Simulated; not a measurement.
# ErSi2Ru3, a composed functional: a self-consistent calculation at fixed positions

Program: an electronic-structure code (development build), plane waves with its own PAW datasets. The cell is a known structure type with other elements put in, then strained and with its atoms displaced. It was generated, and needn't be a real material.

## Input

Lengths are in Å, energies in eV and positions fractional. Keys for the starting density, mixing and convergence are left out.

```yaml
crystal:
  lattice:
    - [2.782507, 4.768975, -0.038329]
    - [-2.71896, 4.732286, -0.016564]
    - [-0.013148, -0.019145, 3.346695]
  atoms:
    - { symbol: Er, position: [0.006238, 0.002924, 0.015792] }
    - { symbol: Si, position: [0.329114, 0.32996, 0.996466] }
    - { symbol: Si, position: [0.665067, 0.672448, 0.004862] }
    - { symbol: Ru, position: [0.496054, 0.502058, 0.483926] }
    - { symbol: Ru, position: [0.497299, 0.997978, 0.501876] }
    - { symbol: Ru, position: [0.993542, 0.505655, 0.497476] }
kpoints:
  mp_grid: { grid: [4, 4, 5], shift: [0.0, 0.5, 0.5] }
magnetization:
  spin_polarized: false
scf:
  occupations: { method: fermi_dirac }
  lower_state_search: "off"
hamiltonian:
  pseudopotentials: { kind: paw }
  xc: { exchange: { slater: 0.37, rpbe: 0.63 }, correlation: pbe }
basis:
  ecutwfc: 420
```

## Result

- Free energy: -30691.0348 eV per cell, -5115.1725 eV per atom (its zero depends on the PAW datasets)
- Energy extrapolated to zero smearing: -30690.7104 eV per cell
- Valence electrons: 78
- k-points at the start of the run: 40
- Spin: not polarised

Electrons near each atom are the smooth valence density's integral over a sphere (radii in Å: Er 1.40, Si 1.40, Ru 1.40). The spheres may overlap, only waves up to 11 Å⁻¹ are summed, and the values aren't ionic charges.

| Atom | Electrons |
|---|---|
| Er 1 | 20.01 |
| Si 2 | 4.59 |
| Si 3 | 4.69 |
| Ru 4 | 15.70 |
| Ru 5 | 15.80 |
| Ru 6 | 15.73 |

Long-wave Fourier components of the smooth valence density, as its integral over the cell times exp(-iG·r), in electrons:

| h k l | d, Å | Re | Im |
|---|---|---|---|
| 1 0 0 | 4.788 | 2.81 | -0.78 |
| 1 1 0 | 4.750 | 2.62 | -1.38 |
| 0 1 0 | 4.733 | 2.94 | 0.48 |
| 0 0 1 | 3.346 | -13.4 | -2.69 |
| 2 1 0 | 2.760 | 6.26 | -1.61 |
| 1 0 -1 | 2.759 | 21.7 | 0.15 |
| 1 1 -1 | 2.751 | 21.7 | 1.64 |
| 1 -1 0 | 2.751 | 6.27 | -0.63 |
| 0 1 1 | 2.734 | 21.6 | -0.97 |
| 0 1 -1 | 2.731 | 21.5 | -0.59 |
| 1 2 0 | 2.729 | 6.18 | -1.66 |
| 1 0 1 | 2.727 | 21.4 | -1.22 |
| 1 1 1 | 2.721 | 21.3 | -2.79 |
| 2 0 0 | 2.394 | 34.2 | 0.27 |

This state isn't known to be the ground state.
